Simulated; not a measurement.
# V2Cu4Se8K2, PBE: a self-consistent calculation at fixed positions

Program: an electronic-structure code (development build), plane waves with its own PAW datasets. The cell is a slab in vacuum. It was generated, and needn't be a real material.

## Input

Lengths are in Å, energies in eV and positions fractional. Keys for the starting density, mixing and convergence are left out.

```yaml
crystal:
  lattice:
    - [7.89827, 0.0, 0.0]
    - [-0.047022, 5.410495, 0.0]
    - [0.0, 0.0, 16.772559]
  atoms:
    - { symbol: V, position: [0.743439, 0.881109, 0.057246] }
    - { symbol: V, position: [0.252219, 0.878083, 0.281931] }
    - { symbol: Cu, position: [0.749843, 0.412549, 0.040262] }
    - { symbol: Cu, position: [0.240621, 0.400953, 0.290089] }
    - { symbol: Cu, position: [0.522573, 0.879936, 0.15942] }
    - { symbol: Cu, position: [0.00062, 0.938436, 0.164524] }
    - { symbol: Se, position: [0.752818, 0.127334, 0.157902] }
    - { symbol: Se, position: [0.234264, 0.132579, 0.168946] }
    - { symbol: Se, position: [0.518985, 0.642947, 0.046005] }
    - { symbol: Se, position: [0.503749, 0.630978, 0.288146] }
    - { symbol: Se, position: [0.986986, 0.650431, 0.043015] }
    - { symbol: Se, position: [0.009438, 0.648696, 0.289043] }
    - { symbol: Se, position: [0.752486, 0.61374, 0.492976] }
    - { symbol: Se, position: [0.239565, 0.098895, 0.393601] }
    - { symbol: K, position: [0.748843, 0.128116, 0.366865] }
    - { symbol: K, position: [0.262944, 0.613799, 0.524913] }
kpoints:
  mp_grid: { grid: [3, 4, 1], shift: [0.0, 0.0, 0.0] }
magnetization:
  spin_polarized: false
scf:
  occupations: { method: fermi_dirac }
  lower_state_search: "off"
hamiltonian:
  pseudopotentials: { kind: paw }
  xc: pbe
basis:
  ecutwfc: 420
```

## Result

- Free energy: -79158.7911 eV per cell, -4947.4244 eV per atom (its zero depends on the PAW datasets)
- Energy extrapolated to zero smearing: -79158.6068 eV per cell
- Valence electrons: 248
- k-points at the start of the run: 7
- Spin: not polarised

Electrons near each atom are the smooth valence density's integral over a sphere (radii in Å: V 1.40, Cu 1.40, Se 1.40, K 1.40). The spheres may overlap, only waves up to 11 Å⁻¹ are summed, and the values aren't ionic charges.

| Atom | Electrons |
|---|---|
| V 1 | 12.79 |
| V 2 | 12.62 |
| Cu 3 | 18.79 |
| Cu 4 | 18.82 |
| Cu 5 | 18.81 |
| Cu 6 | 19.02 |
| Se 7 | 15.48 |
| Se 8 | 15.31 |
| Se 9 | 15.34 |
| Se 10 | 15.03 |
| Se 11 | 15.14 |
| Se 12 | 15.15 |
| Se 13 | 14.72 |
| Se 14 | 15.15 |
| K 15 | 7.77 |
| K 16 | 7.77 |

Long-wave Fourier components of the smooth valence density, as its integral over the cell times exp(-iG·r), in electrons:

| h k l | d, Å | Re | Im |
|---|---|---|---|
| 0 0 1 | 16.773 | 39.1 | -154 |
| 0 0 2 | 8.386 | -7.87 | -42.7 |
| 1 0 0 | 7.898 | 2.90 | 5.48 |
| 1 0 1 | 7.145 | -20.6 | 36.3 |
| 1 0 -1 | 7.145 | 19.6 | 42.2 |
| 1 0 2 | 5.750 | 34.2 | 57.6 |
| 1 0 -2 | 5.750 | -39.6 | 55.1 |
| 0 0 3 | 5.591 | 2.24 | -20.6 |
| 0 1 0 | 5.410 | 0.51 | 38.6 |
| 0 1 1 | 5.149 | 25.7 | -12.2 |
| 0 1 -1 | 5.149 | -2.40 | 33.4 |
| 1 0 3 | 4.563 | 43.3 | -6.90 |
| 1 0 -3 | 4.563 | -43.5 | -10.6 |
| 0 1 2 | 4.546 | -18.4 | -13.8 |

This state isn't known to be the ground state.
